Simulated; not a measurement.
# H8Cl2N4Zn, r2SCAN: a self-consistent calculation at fixed positions

Program: an electronic-structure code (development build), plane waves with its own PAW datasets. The cell is disordered. It was generated, and needn't be a real material.

## Input

Lengths are in Å, energies in eV and positions fractional. Keys for the starting density, mixing and convergence are left out.

```yaml
crystal:
  lattice:
    - [6.0149, -0.349933, -0.193485]
    - [1.434361, 4.93983, 0.048707]
    - [0.298198, 0.58078, 5.037602]
  atoms:
    - { symbol: H, position: [0.442385, 0.680911, 0.900175] }
    - { symbol: H, position: [0.397011, 0.29975, 0.503922] }
    - { symbol: H, position: [0.462431, 0.605858, 0.452891] }
    - { symbol: H, position: [0.353501, 0.937495, 0.657888] }
    - { symbol: Cl, position: [0.746439, 0.570923, 0.163039] }
    - { symbol: Cl, position: [0.745303, 0.342618, 0.701071] }
    - { symbol: "N", position: [0.666614, 0.846429, 0.546738] }
    - { symbol: "N", position: [0.240455, 0.589567, 0.186376] }
    - { symbol: "N", position: [0.039499, 0.906495, 0.68811] }
    - { symbol: "N", position: [0.947664, 0.930444, 0.24852] }
    - { symbol: H, position: [0.262845, 0.566153, 0.748349] }
    - { symbol: H, position: [0.057957, 0.254538, 0.224754] }
    - { symbol: H, position: [0.686214, 0.184748, 0.342691] }
    - { symbol: H, position: [0.033864, 0.442329, 0.454832] }
    - { symbol: Zn, position: [0.421992, 0.098816, 0.054644] }
kpoints:
  mp_grid: { grid: [3, 4, 4], shift: [0.5, 0.5, 0.5] }
magnetization:
  spin_polarized: false
scf:
  occupations: { method: gaussian, width: 0.1647 }
  lower_state_search: "off"
hamiltonian:
  pseudopotentials: { kind: paw }
  xc: r2scan
basis:
  ecutwfc: 500
```

## Result

- Free energy: -7128.0724 eV per cell, -475.2048 eV per atom (its zero depends on the PAW datasets)
- Energy extrapolated to zero smearing: -7128.0302 eV per cell
- Valence electrons: 54
- k-points at the start of the run: 24
- Spin: not polarised

Electrons near each atom are the smooth valence density's integral over a sphere (radii in Å: H 0.66, Cl 1.28, N 1.02, Zn 1.40). The spheres may overlap, only waves up to 11 Å⁻¹ are summed, and the values aren't ionic charges.

| Atom | Electrons |
|---|---|
| H 1 | 0.44 |
| H 2 | 0.43 |
| H 3 | 0.40 |
| H 4 | 0.45 |
| Cl 5 | 6.10 |
| Cl 6 | 6.08 |
| N 7 | 4.17 |
| N 8 | 4.19 |
| N 9 | 4.12 |
| N 10 | 4.14 |
| H 11 | 0.44 |
| H 12 | 0.44 |
| H 13 | 0.44 |
| H 14 | 0.40 |
| Zn 15 | 10.62 |

Long-wave Fourier components of the smooth valence density, as its integral over the cell times exp(-iG·r), in electrons:

| h k l | d, Å | Re | Im |
|---|---|---|---|
| 1 0 0 | 5.877 | -4.56 | 4.14 |
| 0 0 1 | 5.033 | 4.38 | -5.84 |
| 0 1 0 | 4.970 | 5.03 | 1.17 |
| 1 1 0 | 4.293 | -2.18 | 1.73 |
| 1 0 -1 | 3.842 | -3.79 | -7.58 |
| 1 0 1 | 3.803 | -9.46 | -6.27 |
| 0 1 1 | 3.801 | 3.80 | -3.29 |
| 1 1 1 | 3.457 | -3.70 | 5.63 |
| 1 -1 0 | 3.438 | -0.83 | -8.87 |
| 0 1 -1 | 3.320 | 0.32 | -6.01 |
| 1 1 -1 | 3.104 | -9.72 | -5.57 |
| 1 -1 -1 | 2.980 | -4.68 | -6.36 |
| 2 0 0 | 2.939 | -0.74 | 4.59 |
| 2 1 0 | 2.818 | 18.6 | 3.15 |

This state isn't known to be the ground state.
